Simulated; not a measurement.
# C4Si8, r2SCAN: a self-consistent calculation at fixed positions

Program: an electronic-structure code (development build), plane waves with its own PAW datasets. The cell is a known structure type with other elements put in, at an estimated volume. It was generated, and needn't be a real material.

## Input

Lengths are in Å, energies in eV and positions fractional. Keys for the starting density, mixing and convergence are left out.

```yaml
crystal:
  lattice:
    - [4.696341, 0.0, 0.0]
    - [0.0, 5.975808, 0.0]
    - [0.0, 0.0, 5.167462]
  atoms:
    - { symbol: C, position: [0.0, 0.375, 0.25] }
    - { symbol: C, position: [0.5, 0.125, 0.75] }
    - { symbol: C, position: [0.0, 0.625, 0.75] }
    - { symbol: C, position: [0.5, 0.875, 0.25] }
    - { symbol: Si, position: [0.245, 0.125, 0.083] }
    - { symbol: Si, position: [0.255, 0.375, 0.583] }
    - { symbol: Si, position: [0.745, 0.375, 0.917] }
    - { symbol: Si, position: [0.755, 0.125, 0.417] }
    - { symbol: Si, position: [0.755, 0.875, 0.917] }
    - { symbol: Si, position: [0.745, 0.625, 0.417] }
    - { symbol: Si, position: [0.255, 0.625, 0.083] }
    - { symbol: Si, position: [0.245, 0.875, 0.583] }
kpoints:
  mp_grid: { grid: [4, 3, 4], shift: [0.0, 0.5, 0.5] }
magnetization:
  spin_polarized: false
scf:
  occupations: { method: cold, width: 0.0136 }
  lower_state_search: "off"
hamiltonian:
  pseudopotentials: { kind: paw }
  xc: r2scan
basis:
  ecutwfc: 500
```

## Result

- Free energy: -6104.5587 eV per cell, -508.7132 eV per atom (its zero depends on the PAW datasets)
- Energy extrapolated to zero smearing: -6104.5589 eV per cell
- Valence electrons: 48
- k-points at the start of the run: 12
- Spin: not polarised

Electrons near each atom are the smooth valence density's integral over a sphere (radii in Å: C 1.06, Si 1.40). The spheres may overlap, only waves up to 11 Å⁻¹ are summed, and the values aren't ionic charges.

| Atom | Electrons |
|---|---|
| C 1 | 3.95 |
| C 2 | 3.95 |
| C 3 | 3.95 |
| C 4 | 3.95 |
| Si 5 | 3.55 |
| Si 6 | 3.55 |
| Si 7 | 3.55 |
| Si 8 | 3.55 |
| Si 9 | 3.55 |
| Si 10 | 3.55 |
| Si 11 | 3.55 |
| Si 12 | 3.55 |

Long-wave Fourier components of the smooth valence density, as its integral over the cell times exp(-iG·r), in electrons:

| h k l | d, Å | Re | Im |
|---|---|---|---|
| 1 1 0 | 3.692 | -7.50 | 0.00 |
| 1 -1 0 | 3.692 | -7.50 | 0.00 |
| 1 1 1 | 3.004 | -6.67 | 0.00 |
| 1 1 -1 | 3.004 | 6.67 | 0.00 |
| 1 -1 1 | 3.004 | 6.67 | 0.00 |
| 1 -1 -1 | 3.004 | -6.67 | 0.00 |
| 0 2 0 | 2.988 | 0.18 | 0.00 |
| 0 2 1 | 2.587 | 5.72 | 0.00 |
| 0 2 -1 | 2.587 | -5.72 | 0.00 |
| 0 0 2 | 2.584 | -5.63 | 0.00 |
| 2 0 0 | 2.348 | 4.66 | 0.00 |
| 1 2 1 | 2.266 | -1.77 | 0.00 |
| 1 2 -1 | 2.266 | -1.77 | 0.00 |
| 1 -2 1 | 2.266 | 1.77 | 0.00 |

This state isn't known to be the ground state.
